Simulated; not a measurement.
# La3Ni2O6, r2SCAN +U: a self-consistent calculation at fixed positions

Program: an electronic-structure code (development build), plane waves with its own PAW datasets. The cell is strained, with displaced atoms. It was generated, and needn't be a real material.

## Input

Lengths are in Å, energies in eV and positions fractional. Keys for the starting density, mixing and convergence are left out.

```yaml
crystal:
  lattice:
    - [0.078745, 3.77493, 0.010885]
    - [3.96993, 0.078745, 0.080558]
    - [1.828298, 1.900347, -9.440833]
  atoms:
    - { symbol: La, position: [0.519045, 0.495834, 0.997901] }
    - { symbol: La, position: [0.328435, 0.339326, 0.353021] }
    - { symbol: La, position: [0.710993, 0.640864, 0.658153] }
    - { symbol: Ni, position: [0.038405, 0.081522, 0.852197], spin: 2.0 }
    - { symbol: Ni, position: [0.934441, 0.929766, 0.135133], spin: 2.0 }
    - { symbol: O, position: [0.727195, 0.234159, 0.485427] }
    - { symbol: O, position: [0.262129, 0.729929, 0.492284] }
    - { symbol: O, position: [0.627387, 0.049503, 0.818446] }
    - { symbol: O, position: [0.008229, 0.587153, 0.839886] }
    - { symbol: O, position: [0.48488, 0.926034, 0.153115] }
    - { symbol: O, position: [0.92957, 0.432202, 0.182859] }
kpoints:
  mp_grid: { grid: [5, 5, 2], shift: [0.0, 0.5, 0.0] }
magnetization:
  spin_polarized: true
scf:
  occupations: { method: fermi_dirac }
  lower_state_search: "off"
hamiltonian:
  pseudopotentials: { kind: paw }
  xc: r2scan
  hubbard:
    projectors: all-electron-ortho-atomic
    sites: [{ species: Ni, l: d, u_eff: 1.19 }]
total_charge: 1
basis:
  ecutwfc: 500
```

## Result

- Free energy: -33918.7310 eV per cell, -3083.5210 eV per atom (its zero depends on the PAW datasets)
- Energy extrapolated to zero smearing: -33918.6908 eV per cell
- Valence electrons: 104
- k-points at the start of the run: 26
- Spin: collinear
- Total spin moment of the cell: about 3.0 μB

Electrons near each atom are the smooth valence density's integral over a sphere (radii in Å: La 1.40, Ni 1.38, O 0.95). The spheres may overlap, only waves up to 11 Å⁻¹ are summed, and the values aren't ionic charges. The spin moments are the program's own, from other spheres that don't overlap.

| Atom | Electrons | Spin moment, μB |
|---|---|---|
| La 1 | 8.40 | -0.01 |
| La 2 | 8.39 | 0.00 |
| La 3 | 8.26 | 0.00 |
| Ni 4 | 18.49 | 1.09 |
| Ni 5 | 18.36 | 1.14 |
| O 6 | 5.66 | 0.28 |
| O 7 | 5.66 | 0.25 |
| O 8 | 5.86 | 0.06 |
| O 9 | 5.84 | 0.03 |
| O 10 | 5.84 | 0.02 |
| O 11 | 5.72 | 0.05 |

Long-wave Fourier components of the smooth valence density, as its integral over the cell times exp(-iG·r), in electrons:

| h k l | d, Å | Re | Im |
|---|---|---|---|
| 0 0 1 | 9.480 | 19.9 | 0.62 |
| 0 0 2 | 4.740 | -4.49 | 1.46 |
| 0 1 0 | 3.913 | 14.1 | -0.35 |
| 0 1 1 | 3.850 | 17.1 | 2.30 |
| 1 0 0 | 3.703 | 18.2 | 8.50 |
| 1 0 1 | 3.697 | 13.2 | 7.83 |
| 0 1 -1 | 3.422 | 12.4 | 0.39 |
| 0 1 2 | 3.299 | 11.9 | -0.41 |
| 1 0 -1 | 3.246 | 16.7 | 1.13 |
| 1 0 2 | 3.233 | 4.08 | -1.30 |
| 0 0 3 | 3.160 | -38.7 | -6.10 |
| 0 1 -2 | 2.798 | -23.5 | 2.73 |
| 1 1 1 | 2.790 | 11.7 | 0.58 |
| 1 1 0 | 2.700 | 14.1 | 2.72 |

This state isn't known to be the ground state.
